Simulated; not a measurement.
# O10Sr2CsH3, a composed functional: a self-consistent calculation at fixed positions

Program: an electronic-structure code (development build), plane waves with its own PAW datasets. The cell is a known structure type with other elements put in, at an estimated volume. It was generated, and needn't be a real material.

## Input

Lengths are in Å, energies in eV and positions fractional. Keys for the starting density, mixing and convergence are left out.

```yaml
crystal:
  lattice:
    - [3.710717, 0.0, 0.0]
    - [0.0, 3.710717, 0.0]
    - [0.0, 0.0, 14.78567]
  atoms:
    - { symbol: O, position: [0.0, 0.5, 0.257] }
    - { symbol: O, position: [0.5, 0.0, 0.257] }
    - { symbol: O, position: [0.0, 0.5, 0.743] }
    - { symbol: O, position: [0.5, 0.0, 0.743] }
    - { symbol: Sr, position: [0.5, 0.5, 0.1442] }
    - { symbol: Sr, position: [0.5, 0.5, 0.8558] }
    - { symbol: O, position: [0.0, 0.0, 0.396] }
    - { symbol: O, position: [0.0, 0.0, 0.604] }
    - { symbol: Cs, position: [0.5, 0.5, 0.5] }
    - { symbol: H, position: [0.0, 0.0, 0.2832] }
    - { symbol: H, position: [0.0, 0.0, 0.7168] }
    - { symbol: O, position: [0.0, 0.0, 0.128] }
    - { symbol: O, position: [0.0, 0.0, 0.872] }
    - { symbol: O, position: [0.0, 0.5, 0.0] }
    - { symbol: O, position: [0.5, 0.0, 0.0] }
    - { symbol: H, position: [0.0, 0.0, 0.0] }
kpoints:
  mp_grid: { grid: [5, 5, 2], shift: [0.0, 0.0, 0.0] }
magnetization:
  spin_polarized: false
scf:
  occupations: { method: cold, width: 0.0888 }
  lower_state_search: "off"
hamiltonian:
  pseudopotentials: { kind: paw }
  xc: { exchange: r2scan, correlation: pbesol }
basis:
  ecutwfc: 500
```

## Result

- Free energy: -18533.5386 eV per cell, -1158.3462 eV per atom (its zero depends on the PAW datasets)
- Energy extrapolated to zero smearing: -18533.5331 eV per cell
- Valence electrons: 92
- k-points at the start of the run: 12
- Spin: not polarised

Electrons near each atom are the smooth valence density's integral over a sphere (radii in Å: O 0.95, Sr 1.40, Cs 1.40, H 0.66). The spheres may overlap, only waves up to 11 Å⁻¹ are summed, and the values aren't ionic charges.

| Atom | Electrons |
|---|---|
| O 1 | 5.28 |
| O 2 | 5.28 |
| O 3 | 5.28 |
| O 4 | 5.28 |
| Sr 5 | 8.12 |
| Sr 6 | 8.12 |
| O 7 | 5.27 |
| O 8 | 5.27 |
| Cs 9 | 6.68 |
| H 10 | 0.35 |
| H 11 | 0.35 |
| O 12 | 5.36 |
| O 13 | 5.36 |
| O 14 | 5.30 |
| O 15 | 5.30 |
| H 16 | 0.35 |

Long-wave Fourier components of the smooth valence density, as its integral over the cell times exp(-iG·r), in electrons:

| h k l | d, Å | Re | Im |
|---|---|---|---|
| 0 0 1 | 14.786 | 13.5 | 0.00 |
| 0 0 2 | 7.393 | -6.30 | 0.00 |
| 0 0 3 | 4.929 | -7.46 | 0.00 |
| 0 1 0 | 3.711 | 5.33 | 0.00 |
| 1 0 0 | 3.711 | 5.33 | 0.00 |
| 0 0 4 | 3.696 | 5.71 | 0.00 |
| 0 1 1 | 3.599 | -3.59 | 0.00 |
| 0 1 -1 | 3.599 | -3.59 | 0.00 |
| 1 0 1 | 3.599 | -3.59 | 0.00 |
| 1 0 -1 | 3.599 | -3.59 | 0.00 |
| 0 1 2 | 3.316 | 0.66 | 0.00 |
| 0 1 -2 | 3.316 | 0.66 | 0.00 |
| 1 0 2 | 3.316 | 0.66 | 0.00 |
| 1 0 -2 | 3.316 | 0.66 | 0.00 |

This state isn't known to be the ground state.
